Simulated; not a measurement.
# As4Rh2, a composed functional: a self-consistent calculation at fixed positions

Program: an electronic-structure code (development build), plane waves with its own PAW datasets. The cell is a known structure type with other elements put in, at an estimated volume. It was generated, and needn't be a real material.

## Input

Lengths are in Å, energies in eV and positions fractional. Keys for the starting density, mixing and convergence are left out.

```yaml
crystal:
  lattice:
    - [3.76582724, 0.0, 0.0]
    - [0.0, 3.76582724, 0.0]
    - [0.0, 0.0, 7.7129239]
  atoms:
    - { symbol: As, position: [0.0, 0.5, 0.33] }
    - { symbol: As, position: [0.5, 0.0, 0.67] }
    - { symbol: As, position: [0.0, 0.0, 0.0] }
    - { symbol: As, position: [0.5, 0.5, 0.0] }
    - { symbol: Rh, position: [0.0, 0.5, 0.735] }
    - { symbol: Rh, position: [0.5, 0.0, 0.265] }
kpoints:
  mp_grid: { grid: [5, 5, 3], shift: [0.0, 0.0, 0.0] }
magnetization:
  spin_polarized: false
scf:
  occupations: { method: fermi_dirac }
  lower_state_search: "off"
hamiltonian:
  pseudopotentials: { kind: paw }
  xc: { exchange: { pbe: 0.55, rpw86: 0.45 }, correlation: lyp }
basis:
  ecutwfc: 420
```

## Result

- Free energy: -32320.2892 eV per cell, -5386.7149 eV per atom (its zero depends on the PAW datasets)
- Energy extrapolated to zero smearing: -32320.2142 eV per cell
- Valence electrons: 94
- k-points at the start of the run: 12
- Spin: not polarised

Electrons near each atom are the smooth valence density's integral over a sphere (radii in Å: As 1.40, Rh 1.40). The spheres may overlap, only waves up to 11 Å⁻¹ are summed, and the values aren't ionic charges.

| Atom | Electrons |
|---|---|
| As 1 | 13.91 |
| As 2 | 13.91 |
| As 3 | 14.12 |
| As 4 | 14.12 |
| Rh 5 | 16.17 |
| Rh 6 | 16.17 |

Long-wave Fourier components of the smooth valence density, as the integral over the cell of the density times exp(-iG·r), in electrons:

| h k l | d, Å | Re | Im |
|---|---|---|---|
| 0 0 1 | 7.713 | 11.4 | 0.00 |
| 0 0 2 | 3.857 | -14.3 | 0.00 |
| 0 1 1 | 3.384 | 0.00 | -4.55 |
| 0 1 -1 | 3.384 | 0.00 | 4.55 |
| 1 0 1 | 3.384 | 0.00 | 4.55 |
| 1 0 -1 | 3.384 | 0.00 | -4.55 |
| 0 1 2 | 2.694 | 0.00 | -12.2 |
| 0 1 -2 | 2.694 | 0.00 | 12.2 |
| 1 0 2 | 2.694 | 0.00 | 12.2 |
| 1 0 -2 | 2.694 | 0.00 | -12.2 |
| 1 1 0 | 2.663 | -19.1 | 0.00 |
| 1 -1 0 | 2.663 | -19.1 | 0.00 |
| 0 0 3 | 2.571 | 41.0 | 0.00 |
| 1 1 1 | 2.517 | 27.8 | 0.00 |

This state isn't known to be the ground state.
